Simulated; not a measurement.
# K2Se4Nb2, r2SCAN: a self-consistent calculation at fixed positions

Program: an electronic-structure code (development build), plane waves with its own PAW datasets. The cell is a slab in vacuum. It was generated, and needn't be a real material.

## Input

Lengths are in Å, energies in eV and positions fractional. Keys for the starting density, mixing and convergence are left out.

```yaml
crystal:
  lattice:
    - [3.415365, 0.0, 0.0]
    - [-0.18048, -16.751783, 0.0]
    - [0.0, 0.0, 18.99421166]
  atoms:
    - { symbol: K, position: [0.419134, 0.991693, 0.55249525] }
    - { symbol: K, position: [0.399294, 0.49628, 0.54962001] }
    - { symbol: Se, position: [0.903979, 0.148763, 0.50236456] }
    - { symbol: Se, position: [0.384429, 0.650779, 0.44967719] }
    - { symbol: Se, position: [0.879218, 0.346662, 0.49691019] }
    - { symbol: Se, position: [0.417042, 0.849444, 0.44750475] }
    - { symbol: Nb, position: [0.444444, 0.24802, 0.5437764] }
    - { symbol: Nb, position: [0.431955, 0.748158, 0.55018724] }
kpoints:
  mp_grid: { grid: [5, 1, 1], shift: [0.5, 0.5, 0.0] }
magnetization:
  spin_polarized: false
scf:
  occupations: { method: fermi_dirac }
  lower_state_search: "off"
hamiltonian:
  pseudopotentials: { kind: paw }
  xc: r2scan
efield:
  axis: 3
  dipole_correction: true
  amplitude: -0.287
basis:
  ecutwfc: 500
```

## Result

- Free energy: -34124.4083 eV per cell, -4265.5510 eV per atom (its zero depends on the PAW datasets)
- Energy extrapolated to zero smearing: -34124.3046 eV per cell
- Valence electrons: 108
- k-points at the start of the run: 3
- Spin: not polarised

Electrons near each atom are the smooth valence density's integral over a sphere (radii in Å: K 1.40, Se 1.40, Nb 1.40). The spheres may overlap, only waves up to 11 Å⁻¹ are summed, and the values aren't ionic charges.

| Atom | Electrons |
|---|---|
| K 1 | 7.83 |
| K 2 | 7.84 |
| Se 3 | 15.18 |
| Se 4 | 14.87 |
| Se 5 | 15.18 |
| Se 6 | 14.84 |
| Nb 7 | 11.30 |
| Nb 8 | 11.00 |

Long-wave Fourier components of the smooth valence density, as its integral over the cell times exp(-iG·r), in electrons:

| h k l | d, Å | Re | Im |
|---|---|---|---|
| 0 0 1 | 18.994 | -103 | 2.76 |
| 0 1 0 | 16.752 | 0.39 | 0.19 |
| 0 1 1 | 12.564 | 7.18 | 1.57 |
| 0 1 -1 | 12.564 | -7.79 | 0.93 |
| 0 0 2 | 9.497 | 88.3 | -4.53 |
| 0 2 0 | 8.376 | -27.2 | 0.38 |
| 0 1 2 | 8.262 | -13.7 | -5.86 |
| 0 1 -2 | 8.262 | 13.8 | -4.63 |
| 0 2 1 | 7.664 | 26.4 | 0.80 |
| 0 2 -1 | 7.664 | 25.5 | -1.33 |
| 0 0 3 | 6.331 | -68.1 | 5.08 |
| 0 2 2 | 6.282 | -23.6 | -2.22 |
| 0 2 -2 | 6.282 | -21.8 | 2.19 |
| 0 1 3 | 5.923 | 18.3 | 11.7 |

This state isn't known to be the ground state.
